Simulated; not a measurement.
# Si2SrPd2, r2SCAN: a self-consistent calculation at fixed positions

Program: an electronic-structure code (development build), plane waves with its own PAW datasets. The cell is strained, with displaced atoms. It was generated, and needn't be a real material.

## Input

Lengths are in Å, energies in eV and positions fractional. Keys for the starting density, mixing and convergence are left out.

```yaml
crystal:
  lattice:
    - [-0.064534, 4.347086, -0.015888]
    - [4.234214, -0.064534, -0.018115]
    - [2.105595, 2.159479, -4.973006]
  atoms:
    - { symbol: Si, position: [0.388235, 0.411354, 0.231178] }
    - { symbol: Si, position: [0.620339, 0.59621, 0.803084] }
    - { symbol: Sr, position: [0.00385, 0.041311, 0.998487] }
    - { symbol: Pd, position: [0.734352, 0.248282, 0.539112] }
    - { symbol: Pd, position: [0.207013, 0.761847, 0.521738] }
kpoints:
  mp_grid: { grid: [5, 5, 4], shift: [0.0, 0.0, 0.5] }
magnetization:
  spin_polarized: false
scf:
  occupations: { method: gaussian, width: 0.0206 }
  lower_state_search: "off"
hamiltonian:
  pseudopotentials: { kind: paw }
  xc: r2scan
basis:
  ecutwfc: 500
```

## Result

- Free energy: -18807.8205 eV per cell, -3761.5641 eV per atom (its zero depends on the PAW datasets)
- Energy extrapolated to zero smearing: -18807.8200 eV per cell
- Valence electrons: 54
- k-points at the start of the run: 50
- Spin: not polarised

Electrons near each atom are the smooth valence density's integral over a sphere (radii in Å: Si 1.40, Sr 1.40, Pd 1.40). The spheres may overlap, only waves up to 11 Å⁻¹ are summed, and the values aren't ionic charges.

| Atom | Electrons |
|---|---|
| Si 1 | 3.58 |
| Si 2 | 3.78 |
| Sr 3 | 8.14 |
| Pd 4 | 17.40 |
| Pd 5 | 17.42 |

Long-wave Fourier components of the smooth valence density, as its integral over the cell times exp(-iG·r), in electrons:

| h k l | d, Å | Re | Im |
|---|---|---|---|
| 0 0 1 | 4.956 | -21.4 | 5.73 |
| 1 0 1 | 3.991 | -0.99 | 0.37 |
| 1 0 0 | 3.969 | 5.55 | 0.37 |
| 0 1 1 | 3.905 | 3.45 | -1.22 |
| 0 1 0 | 3.881 | 3.82 | -1.51 |
| 1 -1 0 | 3.079 | -16.1 | -4.00 |
| 1 1 1 | 2.987 | -16.6 | -0.69 |
| 1 0 2 | 2.640 | 8.27 | -0.94 |
| 1 0 -1 | 2.620 | 3.80 | -0.33 |
| 1 -1 -1 | 2.616 | 22.8 | 9.06 |
| 0 1 2 | 2.615 | 3.02 | -0.49 |
| 1 -1 1 | 2.614 | 24.5 | 1.38 |
| 0 1 -1 | 2.594 | 2.03 | -1.29 |
| 1 1 2 | 2.571 | 23.4 | -5.61 |

This state isn't known to be the ground state.
